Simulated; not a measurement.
# PaNa3F8, PBEsol with spin-orbit coupling: a self-consistent calculation at fixed positions

Program: an electronic-structure code (development build), plane waves with its own PAW datasets. The cell is strained, with displaced atoms. It was generated, and needn't be a real material.

## Input

Lengths are in Å, energies in eV and positions fractional. Keys for the starting density, mixing and convergence are left out.

```yaml
crystal:
  lattice:
    - [0.043535, 5.550052, 0.066228]
    - [5.600769, 0.043535, -0.07375]
    - [2.895667, 2.730777, -5.64123]
  atoms:
    - { symbol: Pa, position: [0.994049, 0.992549, 0.000682] }
    - { symbol: Na, position: [0.25878, 0.754196, 0.49371] }
    - { symbol: Na, position: [0.74893, 0.245039, 0.499899] }
    - { symbol: Na, position: [0.502125, 0.505222, 0.998444] }
    - { symbol: F, position: [0.349763, 0.356392, 0.761174] }
    - { symbol: F, position: [0.356688, 0.885152, 0.760608] }
    - { symbol: F, position: [0.878598, 0.883565, 0.76932] }
    - { symbol: F, position: [0.873804, 0.3502, 0.77063] }
    - { symbol: F, position: [0.652257, 0.107095, 0.240479] }
    - { symbol: F, position: [0.641911, 0.653301, 0.233382] }
    - { symbol: F, position: [0.112921, 0.660504, 0.233851] }
    - { symbol: F, position: [0.123503, 0.121785, 0.23272] }
kpoints:
  mp_grid: { grid: [4, 4, 3], shift: [0.5, 0.5, 0.0] }
magnetization:
  noncollinear: true
  spin_orbit: true
scf:
  occupations: { method: fermi_dirac, width: 0.0401 }
hamiltonian:
  pseudopotentials: { kind: paw_fr }
  xc: pbesol
basis:
  ecutwfc: 420
```

## Result

- Free energy: -24392.6770 eV per cell, -2032.7231 eV per atom (its zero depends on the PAW datasets)
- Energy extrapolated to zero smearing: -24392.6770 eV per cell
- Valence electrons: 96
- k-points at the start of the run: 24
- Spin: spinor wavefunctions, with every site's spin moment under 0.01 μB

Electrons near each atom are the smooth valence density's integral over a sphere (radii in Å: Pa 1.40, Na 1.40, F 0.96). The spheres may overlap, only waves up to 11 Å⁻¹ are summed, and the values aren't ionic charges.

| Atom | Electrons |
|---|---|
| Pa 1 | 9.61 |
| Na 2 | 8.27 |
| Na 3 | 8.25 |
| Na 4 | 8.25 |
| F 5 | 6.68 |
| F 6 | 6.68 |
| F 7 | 6.70 |
| F 8 | 6.69 |
| F 9 | 6.69 |
| F 10 | 6.70 |
| F 11 | 6.71 |
| F 12 | 6.68 |

Long-wave Fourier components of the smooth valence density, as its integral over the cell times exp(-iG·r), in electrons:

| h k l | d, Å | Re | Im |
|---|---|---|---|
| 0 0 1 | 5.635 | 6.17 | -0.27 |
| 0 1 1 | 5.068 | 4.64 | -0.11 |
| 1 0 0 | 5.026 | 3.23 | 0.74 |
| 0 1 0 | 4.962 | 5.49 | 1.16 |
| 1 0 1 | 4.931 | 4.58 | 0.26 |
| 1 1 1 | 3.973 | -0.24 | 0.35 |
| 1 -1 0 | 3.910 | 0.04 | 1.02 |
| 1 -1 -1 | 3.267 | 26.3 | -0.24 |
| 1 1 2 | 3.250 | 25.6 | 0.63 |
| 1 1 0 | 3.245 | 25.7 | -0.18 |
| 1 -1 1 | 3.160 | 25.8 | -0.23 |
| 0 1 2 | 3.158 | -4.79 | -0.04 |
| 1 0 -1 | 3.146 | -2.82 | 0.98 |
| 0 1 -1 | 3.082 | -5.79 | 1.35 |

This state isn't known to be the ground state.
